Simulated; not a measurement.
# Cd4O6Rb4, a composed functional: a self-consistent calculation at fixed positions

Program: an electronic-structure code (development build), plane waves with its own PAW datasets. The cell is a slab in vacuum. It was generated, and needn't be a real material.

## Input

Lengths are in Å, energies in eV and positions fractional. Keys for the starting density, mixing and convergence are left out.

```yaml
crystal:
  lattice:
    - [6.625391, 0.0, 0.0]
    - [0.036236, 6.929995, 0.0]
    - [0.0, 0.0, 22.17608129]
  atoms:
    - { symbol: Cd, position: [0.873716, 0.12514, 0.6117486] }
    - { symbol: Cd, position: [0.528517, 0.632989, 0.43951728] }
    - { symbol: Cd, position: [0.299625, 0.879636, 0.57259131] }
    - { symbol: Cd, position: [0.13195, 0.374318, 0.47440304] }
    - { symbol: O, position: [0.351483, 0.392966, 0.39191693] }
    - { symbol: O, position: [0.548665, 0.881716, 0.38329585] }
    - { symbol: O, position: [0.320578, 0.634884, 0.51905219] }
    - { symbol: O, position: [0.087164, 0.114639, 0.52981849] }
    - { symbol: Rb, position: [0.057311, 0.866228, 0.43072804] }
    - { symbol: Rb, position: [0.373044, 0.36374, 0.61670415] }
    - { symbol: Rb, position: [0.598342, 0.155869, 0.4747068] }
    - { symbol: Rb, position: [0.801604, 0.666033, 0.57446309] }
    - { symbol: O, position: [0.583399, 0.015937, 0.59406256] }
    - { symbol: O, position: [0.824527, 0.510152, 0.45171828] }
kpoints:
  mp_grid: { grid: [3, 3, 1], shift: [0.0, 0.0, 0.0] }
magnetization:
  spin_polarized: false
scf:
  occupations: { method: fermi_dirac }
  lower_state_search: "off"
hamiltonian:
  pseudopotentials: { kind: paw }
  xc: { exchange: r2scan, correlation: pbesol }
efield:
  axis: 3
  dipole_correction: true
  amplitude: 0.153
basis:
  ecutwfc: 500
```

## Result

- Free energy: -49659.3993 eV per cell, -3547.0999 eV per atom (its zero depends on the PAW datasets)
- Energy extrapolated to zero smearing: -49659.1921 eV per cell
- Valence electrons: 152
- k-points at the start of the run: 5
- Spin: not polarised

Electrons near each atom are the smooth valence density's integral over a sphere (radii in Å: Cd 1.40, O 0.95, Rb 1.40). The spheres may overlap, only waves up to 11 Å⁻¹ are summed, and the values aren't ionic charges.

| Atom | Electrons |
|---|---|
| Cd 1 | 18.72 |
| Cd 2 | 18.78 |
| Cd 3 | 18.77 |
| Cd 4 | 18.62 |
| O 5 | 5.41 |
| O 6 | 5.41 |
| O 7 | 5.62 |
| O 8 | 5.57 |
| Rb 9 | 7.47 |
| Rb 10 | 7.48 |
| Rb 11 | 7.50 |
| Rb 12 | 7.48 |
| O 13 | 5.62 |
| O 14 | 5.55 |

Long-wave Fourier components of the smooth valence density, as the integral over the cell of the density times exp(-iG·r), in electrons:

| h k l | d, Å | Re | Im |
|---|---|---|---|
| 0 0 1 | 22.176 | -134 | 11.1 |
| 0 0 2 | 11.088 | 86.6 | -14.7 |
| 0 0 3 | 7.392 | -30.6 | 7.93 |
| 0 1 0 | 6.930 | 2.00 | 0.78 |
| 1 0 0 | 6.625 | -9.39 | -14.0 |
| 0 1 1 | 6.614 | 10.2 | 16.6 |
| 0 1 -1 | 6.614 | -7.77 | -20.7 |
| 1 0 1 | 6.348 | 4.87 | 23.8 |
| 1 0 -1 | 6.348 | 9.66 | 5.47 |
| 0 1 2 | 5.877 | -21.1 | -27.9 |
| 0 1 -2 | 5.877 | 2.76 | 36.4 |
| 1 0 2 | 5.687 | 0.43 | -29.7 |
| 1 0 -2 | 5.687 | -3.97 | -2.03 |
| 0 0 4 | 5.544 | -14.0 | 6.32 |

This state isn't known to be the ground state.
